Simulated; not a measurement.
# Ag3As3Te6, r2SCAN: a self-consistent calculation at fixed positions

Program: an electronic-structure code (development build), plane waves with its own PAW datasets. The cell is a known structure type with other elements put in, at an estimated volume. It was generated, and needn't be a real material.

## Input

Lengths are in Å, energies in eV and positions fractional. Keys for the starting density, mixing and convergence are left out.

```yaml
crystal:
  lattice:
    - [2.168426, 3.755823, 0.0]
    - [-2.168426, 3.755823, 0.0]
    - [0.0, 0.0, 20.140931]
  atoms:
    - { symbol: Ag, position: [0.0, 0.0, 0.5] }
    - { symbol: Ag, position: [0.33333, 0.33334, 0.66667] }
    - { symbol: Ag, position: [0.66667, 0.66666, 0.33333] }
    - { symbol: As, position: [0.0, 0.0, 0.0] }
    - { symbol: As, position: [0.33333, 0.33334, 0.163] }
    - { symbol: As, position: [0.66667, 0.66666, 0.837] }
    - { symbol: Te, position: [0.0, 0.0, 0.25] }
    - { symbol: Te, position: [0.0, 0.0, 0.75] }
    - { symbol: Te, position: [0.33333, 0.33334, 0.417] }
    - { symbol: Te, position: [0.66667, 0.66666, 0.583] }
    - { symbol: Te, position: [0.33333, 0.33334, 0.917] }
    - { symbol: Te, position: [0.66667, 0.66666, 0.083] }
kpoints:
  mp_grid: { grid: [5, 5, 1], shift: [0.0, 0.0, 0.5] }
magnetization:
  spin_polarized: false
scf:
  occupations: { method: methfessel_paxton, width: 0.0107 }
  lower_state_search: "off"
hamiltonian:
  pseudopotentials: { kind: paw }
  xc: r2scan
basis:
  ecutwfc: 500
```

## Result

- Free energy: -79373.4270 eV per cell, -6614.4523 eV per atom (its zero depends on the PAW datasets)
- Energy extrapolated to zero smearing: -79373.4267 eV per cell
- Valence electrons: 198
- k-points at the start of the run: 5
- Spin: not polarised

Electrons near each atom are the smooth valence density's integral over a sphere (radii in Å: Ag 1.40, As 1.40, Te 1.40). The spheres may overlap, only waves up to 11 Å⁻¹ are summed, and the values aren't ionic charges.

| Atom | Electrons |
|---|---|
| Ag 1 | 17.91 |
| Ag 2 | 17.92 |
| Ag 3 | 17.92 |
| As 4 | 13.73 |
| As 5 | 13.70 |
| As 6 | 13.70 |
| Te 7 | 13.97 |
| Te 8 | 13.97 |
| Te 9 | 14.01 |
| Te 10 | 14.01 |
| Te 11 | 13.97 |
| Te 12 | 13.97 |

Long-wave Fourier components of the smooth valence density, as the integral over the cell of the density times exp(-iG·r), in electrons:

| h k l | d, Å | Re | Im |
|---|---|---|---|
| 0 0 1 | 20.141 | -7.39 | 0.00 |
| 0 0 2 | 10.070 | 1.40 | 0.00 |
| 0 0 3 | 6.714 | 3.82 | 0.00 |
| 0 0 4 | 5.035 | -1.62 | 0.00 |
| 0 0 5 | 4.028 | -8.78 | 0.00 |
| 0 1 1 | 3.692 | 3.13 | 0.00 |
| 0 1 -1 | 3.692 | -6.54 | 0.00 |
| 1 0 1 | 3.692 | 3.13 | 0.00 |
| 1 0 -1 | 3.692 | -6.54 | 0.00 |
| 1 1 1 | 3.692 | -6.54 | 0.00 |
| 1 1 -1 | 3.692 | 3.13 | 0.00 |
| 0 1 2 | 3.519 | -0.97 | 0.00 |
| 0 1 -2 | 3.519 | 11.2 | 0.00 |
| 1 0 2 | 3.519 | -0.97 | 0.00 |

This state isn't known to be the ground state.
